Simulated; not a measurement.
# SrSbZr2F11, a composed functional: a self-consistent calculation at fixed positions

Program: an electronic-structure code (development build), plane waves with its own PAW datasets. The cell is a known structure type with other elements put in, then strained and with its atoms displaced. It was generated, and needn't be a real material.

## Input

Lengths are in Å, energies in eV and positions fractional. Keys for the starting density, mixing and convergence are left out.

```yaml
crystal:
  lattice:
    - [4.678968, 3.565678, -0.012166]
    - [4.710464, -3.608127, -0.044545]
    - [3.572926, -0.049265, -7.137766]
  atoms:
    - { symbol: Sr, position: [0.994879, 0.004396, 0.988854] }
    - { symbol: Sb, position: [0.001291, 0.998019, 0.507464] }
    - { symbol: Zr, position: [0.494981, 0.495816, 0.764065] }
    - { symbol: Zr, position: [0.498849, 0.49632, 0.238868] }
    - { symbol: F, position: [0.506588, 0.485833, 0.499225] }
    - { symbol: F, position: [0.321669, 0.68419, 0.003312] }
    - { symbol: F, position: [0.661947, 0.341786, 0.993258] }
    - { symbol: F, position: [0.267817, 0.254863, 0.355602] }
    - { symbol: F, position: [0.756453, 0.739085, 0.64717] }
    - { symbol: F, position: [0.254642, 0.258091, 0.893865] }
    - { symbol: F, position: [0.735962, 0.735624, 0.11193] }
    - { symbol: F, position: [0.226324, 0.816125, 0.696707] }
    - { symbol: F, position: [0.206781, 0.768849, 0.291037] }
    - { symbol: F, position: [0.76959, 0.186584, 0.31035] }
    - { symbol: F, position: [0.80501, 0.20835, 0.69459] }
kpoints:
  mp_grid: { grid: [4, 4, 3], shift: [0.0, 0.5, 0.5] }
magnetization:
  spin_polarized: false
scf:
  occupations: { method: fermi_dirac, width: 0.0327 }
  lower_state_search: "off"
hamiltonian:
  pseudopotentials: { kind: paw }
  xc: { exchange: { pbe: 0.34, b88: 0.66 }, correlation: pbe }
basis:
  ecutwfc: 420
```

## Result

- Free energy: -27355.4583 eV per cell, -1823.6972 eV per atom (its zero depends on the PAW datasets)
- Energy extrapolated to zero smearing: -27355.4304 eV per cell
- Valence electrons: 126
- k-points at the start of the run: 24
- Spin: not polarised

Electrons near each atom are the smooth valence density's integral over a sphere (radii in Å: Sr 1.40, Sb 1.40, Zr 1.40, F 0.96). The spheres may overlap, only waves up to 11 Å⁻¹ are summed, and the values aren't ionic charges.

| Atom | Electrons |
|---|---|
| Sr 1 | 8.19 |
| Sb 2 | 13.04 |
| Zr 3 | 10.22 |
| Zr 4 | 10.39 |
| F 5 | 6.76 |
| F 6 | 6.75 |
| F 7 | 6.76 |
| F 8 | 6.77 |
| F 9 | 6.74 |
| F 10 | 6.78 |
| F 11 | 6.78 |
| F 12 | 6.74 |
| F 13 | 6.74 |
| F 14 | 6.73 |
| F 15 | 6.74 |

Long-wave Fourier components of the smooth valence density, as its integral over the cell times exp(-iG·r), in electrons:

| h k l | d, Å | Re | Im |
|---|---|---|---|
| 0 0 1 | 7.116 | -3.01 | 1.07 |
| 0 1 0 | 5.457 | -5.28 | -0.42 |
| 1 0 0 | 5.437 | -6.97 | -0.42 |
| 0 1 1 | 5.146 | -9.37 | 3.32 |
| 1 0 1 | 5.081 | -9.93 | 1.37 |
| 1 1 1 | 4.642 | -2.86 | -0.65 |
| 1 1 0 | 4.185 | 51.1 | 1.25 |
| 1 0 -1 | 3.823 | -5.44 | -3.41 |
| 0 1 -1 | 3.810 | -7.30 | -0.33 |
| 1 1 2 | 3.646 | -3.47 | -1.22 |
| 1 -1 0 | 3.587 | 32.1 | -1.69 |
| 0 0 2 | 3.558 | 0.20 | -0.01 |
| 0 1 2 | 3.504 | 36.1 | -2.05 |
| 1 0 2 | 3.468 | 33.8 | -1.00 |

This state isn't known to be the ground state.
